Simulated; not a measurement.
# Tl2, r2SCAN: a self-consistent calculation at fixed positions

Program: an electronic-structure code (development build), plane waves with its own PAW datasets. The cell is a known structure type with other elements put in, at an estimated volume. It was generated, and needn't be a real material.

## Input

Lengths are in Å, energies in eV and positions fractional. Keys for the starting density, mixing and convergence are left out.

```yaml
crystal:
  lattice:
    - [3.31191967, 2.99468989, 0.01592758]
    - [3.31859528, -3.00197265, 0.04734548]
    - [1.11104857, 0.01466001, -3.05537654]
  atoms:
    - { symbol: Tl, position: [0.247092, 0.290281, 0.813473] }
    - { symbol: Tl, position: [0.676119, 0.697905, 0.255976] }
kpoints:
  mp_grid: { grid: [4, 4, 6], shift: [0.5, 0.0, 0.5] }
magnetization:
  spin_polarized: false
scf:
  occupations: { method: fermi_dirac }
  lower_state_search: "off"
hamiltonian:
  pseudopotentials: { kind: paw }
  xc: r2scan
basis:
  ecutwfc: 500
```

## Result

- Free energy: -22916.7718 eV per cell, -11458.3859 eV per atom (its zero depends on the PAW datasets)
- Energy extrapolated to zero smearing: -22916.7563 eV per cell
- Valence electrons: 26
- k-points at the start of the run: 48
- Spin: not polarised

Electrons near each atom are the smooth valence density's integral over a sphere (radii in Å: Tl 1.40). The spheres may overlap, only waves up to 11 Å⁻¹ are summed, and the values aren't ionic charges.

| Atom | Electrons |
|---|---|
| Tl 1 | 11.31 |
| Tl 2 | 11.30 |

Long-wave Fourier components of the smooth valence density, as its integral over the cell times exp(-iG·r), in electrons:

| h k l | d, Å | Re | Im |
|---|---|---|---|
| 0 1 0 | 4.340 | -5.33 | -0.20 |
| 1 0 0 | 4.316 | -3.98 | -0.98 |
| 1 1 0 | 3.126 | -12.1 | -3.45 |
| 0 0 1 | 3.066 | 2.47 | -0.55 |
| 1 -1 0 | 2.998 | 13.5 | 2.80 |
| 1 0 1 | 2.837 | 11.9 | 0.28 |
| 0 1 1 | 2.818 | 11.3 | -2.06 |
| 1 1 1 | 2.680 | -7.74 | -0.47 |
| 0 1 -1 | 2.276 | -9.17 | -2.39 |
| 1 0 -1 | 2.259 | -8.42 | -4.16 |
| 0 2 0 | 2.170 | -7.37 | -0.55 |
| 2 0 0 | 2.158 | -7.00 | -3.66 |
| 1 -1 1 | 2.155 | 0.96 | -0.01 |
| 1 -1 -1 | 2.132 | 1.89 | 0.85 |

This state isn't known to be the ground state.
